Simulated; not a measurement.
# S2Ce2F2, PBE0: a self-consistent calculation at fixed positions

Program: an electronic-structure code (development build), plane waves with its own PAW datasets. The cell matches entry 1532162 of the Crystallography Open Database, at 0.964 times its volume per atom.

## Input

Lengths are in Å, energies in eV and positions fractional. Keys for the starting density, mixing and convergence are left out.

```yaml
crystal:
  lattice:
    - [3.95290339, 0.0, 0.0]
    - [0.0, 3.95290339, 0.0]
    - [0.0, 0.0, 6.87779307]
  atoms:
    - { symbol: S, position: [0.25, 0.25, 0.6493] }
    - { symbol: S, position: [0.75, 0.75, 0.3507] }
    - { symbol: Ce, position: [0.25, 0.25, 0.22921] }
    - { symbol: Ce, position: [0.75, 0.75, 0.77079] }
    - { symbol: F, position: [0.75, 0.25, 0.0] }
    - { symbol: F, position: [0.25, 0.75, 0.0] }
kpoints:
  mp_grid: { grid: [3, 3, 2], shift: [0, 0, 0] }
magnetization:
  spin_polarized: false
scf:
  occupations: { method: cold, width: 0.0344 }
hamiltonian:
  pseudopotentials: { kind: paw }
  xc: pbe0
basis:
  ecutwfc: 420
```

## Result

The hybrid ran on the mesh above. Its free energy and density were then corrected to a 5×5×3 mesh, by adding the change that a PBE run showed between the two meshes.

- Free energy: -16588.6282 eV per cell, -2764.7714 eV per atom (its zero depends on the PAW datasets)
- Valence electrons: 50
- Spin: not polarised

Electrons near each atom are the smooth valence density's integral over a sphere (radii in Å: S 1.32, Ce 1.40, F 0.96). The spheres may overlap, only waves up to 11 Å⁻¹ are summed, and the values aren't ionic charges.

| Atom | Electrons |
|---|---|
| S 1 | 5.46 |
| S 2 | 5.46 |
| Ce 3 | 9.19 |
| Ce 4 | 9.19 |
| F 5 | 6.77 |
| F 6 | 6.77 |

Long-wave Fourier components of the smooth valence density, as its integral over the cell times exp(-iG·r), in electrons:

| h k l | d, Å | Re | Im |
|---|---|---|---|
| 0 0 1 | 6.878 | 9.65 | 0.00 |
| 0 0 2 | 3.439 | -1.17 | 0.00 |
| 0 1 1 | 3.427 | -5.62 | 0.00 |
| 0 1 -1 | 3.427 | 5.62 | 0.00 |
| 1 0 1 | 3.427 | -5.62 | 0.00 |
| 1 0 -1 | 3.427 | 5.62 | 0.00 |
| 1 1 0 | 2.795 | -2.12 | 0.00 |
| 1 -1 0 | 2.795 | 2.10 | 0.00 |
| 0 1 2 | 2.595 | -5.57 | -0.03 |
| 0 1 -2 | 2.595 | 5.57 | -0.03 |
| 1 0 2 | 2.595 | -5.57 | 0.03 |
| 1 0 -2 | 2.595 | 5.57 | 0.03 |
| 1 1 1 | 2.590 | 11.5 | 0.00 |
| 1 1 -1 | 2.590 | 11.5 | 0.00 |

A later search on this cell and these settings reached a state 22 meV per atom lower, so the state above isn't the ground state.
